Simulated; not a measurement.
# Ca2Ti2Si2O10, PBE: a self-consistent calculation at fixed positions

Program: an electronic-structure code (development build), plane waves with its own PAW datasets. The cell is a slab in vacuum. It was generated, and needn't be a real material.

## Input

Lengths are in Å, energies in eV and positions fractional. Keys for the starting density, mixing and convergence are left out.

```yaml
crystal:
  lattice:
    - [5.551155, 0.0, 0.0]
    - [1.538726, 7.021632, 0.0]
    - [0.0, 0.0, 12.464821]
  atoms:
    - { symbol: Ca, position: [0.60809, 0.783921, 0.055391] }
    - { symbol: Ca, position: [0.14408, 0.376254, 0.1998] }
    - { symbol: Ti, position: [0.720622, 0.720103, 0.325889] }
    - { symbol: Ti, position: [0.722622, 0.203354, 0.331887] }
    - { symbol: Si, position: [0.63285, 0.299661, 0.060798] }
    - { symbol: Si, position: [0.130473, 0.879186, 0.205418] }
    - { symbol: O, position: [0.803965, 0.44479, 0.305353] }
    - { symbol: O, position: [0.599745, 0.997794, 0.351294] }
    - { symbol: O, position: [0.600589, 0.198976, 0.178552] }
    - { symbol: O, position: [0.34731, 0.434826, 0.023878] }
    - { symbol: O, position: [0.174334, 0.968394, 0.087455] }
    - { symbol: O, position: [0.415853, 0.728543, 0.229253] }
    - { symbol: O, position: [0.915627, 0.750332, 0.202847] }
    - { symbol: O, position: [0.060005, 0.062773, 0.286327] }
    - { symbol: O, position: [0.84512, 0.399903, 0.050092] }
    - { symbol: O, position: [0.351373, 0.358642, 0.37208] }
kpoints:
  mp_grid: { grid: [4, 3, 1], shift: [0.5, 0.5, 0.0] }
magnetization:
  spin_polarized: false
scf:
  occupations: { method: fermi_dirac }
  lower_state_search: "off"
hamiltonian:
  pseudopotentials: { kind: paw }
  xc: pbe
basis:
  ecutwfc: 420
```

## Result

- Free energy: -15590.4053 eV per cell, -974.4003 eV per atom (its zero depends on the PAW datasets)
- Energy extrapolated to zero smearing: -15590.3276 eV per cell
- Valence electrons: 112
- k-points at the start of the run: 6
- Spin: not polarised

Electrons near each atom are the smooth valence density's integral over a sphere (radii in Å: Ca 1.40, Ti 1.40, Si 1.40, O 0.95). The spheres may overlap, only waves up to 11 Å⁻¹ are summed, and the values aren't ionic charges.

| Atom | Electrons |
|---|---|
| Ca 1 | 8.26 |
| Ca 2 | 8.45 |
| Ti 3 | 11.24 |
| Ti 4 | 11.72 |
| Si 5 | 6.08 |
| Si 6 | 6.58 |
| O 7 | 5.71 |
| O 8 | 5.68 |
| O 9 | 5.76 |
| O 10 | 5.60 |
| O 11 | 5.71 |
| O 12 | 5.71 |
| O 13 | 5.83 |
| O 14 | 5.80 |
| O 15 | 5.82 |
| O 16 | 5.43 |

Long-wave Fourier components of the smooth valence density, as the integral over the cell of the density times exp(-iG·r), in electrons:

| h k l | d, Å | Re | Im |
|---|---|---|---|
| 0 0 1 | 12.465 | 16.0 | -80.6 |
| 0 1 0 | 7.022 | -3.50 | -5.92 |
| 0 0 2 | 6.232 | -24.5 | 1.46 |
| 0 1 1 | 6.118 | -8.85 | 2.59 |
| 0 1 -1 | 6.118 | -2.20 | 5.00 |
| 1 0 0 | 5.423 | -7.47 | 17.5 |
| 1 0 1 | 4.972 | 15.4 | -6.46 |
| 1 0 -1 | 4.972 | -13.8 | -9.15 |
| 1 1 0 | 4.820 | -4.23 | -1.88 |
| 0 1 2 | 4.661 | 1.26 | 0.27 |
| 0 1 -2 | 4.661 | -11.6 | -2.36 |
| 1 1 1 | 4.495 | 1.31 | -4.05 |
| 1 1 -1 | 4.495 | 2.64 | -10.5 |
| 0 0 3 | 4.155 | 27.7 | -1.93 |

This state isn't known to be the ground state.
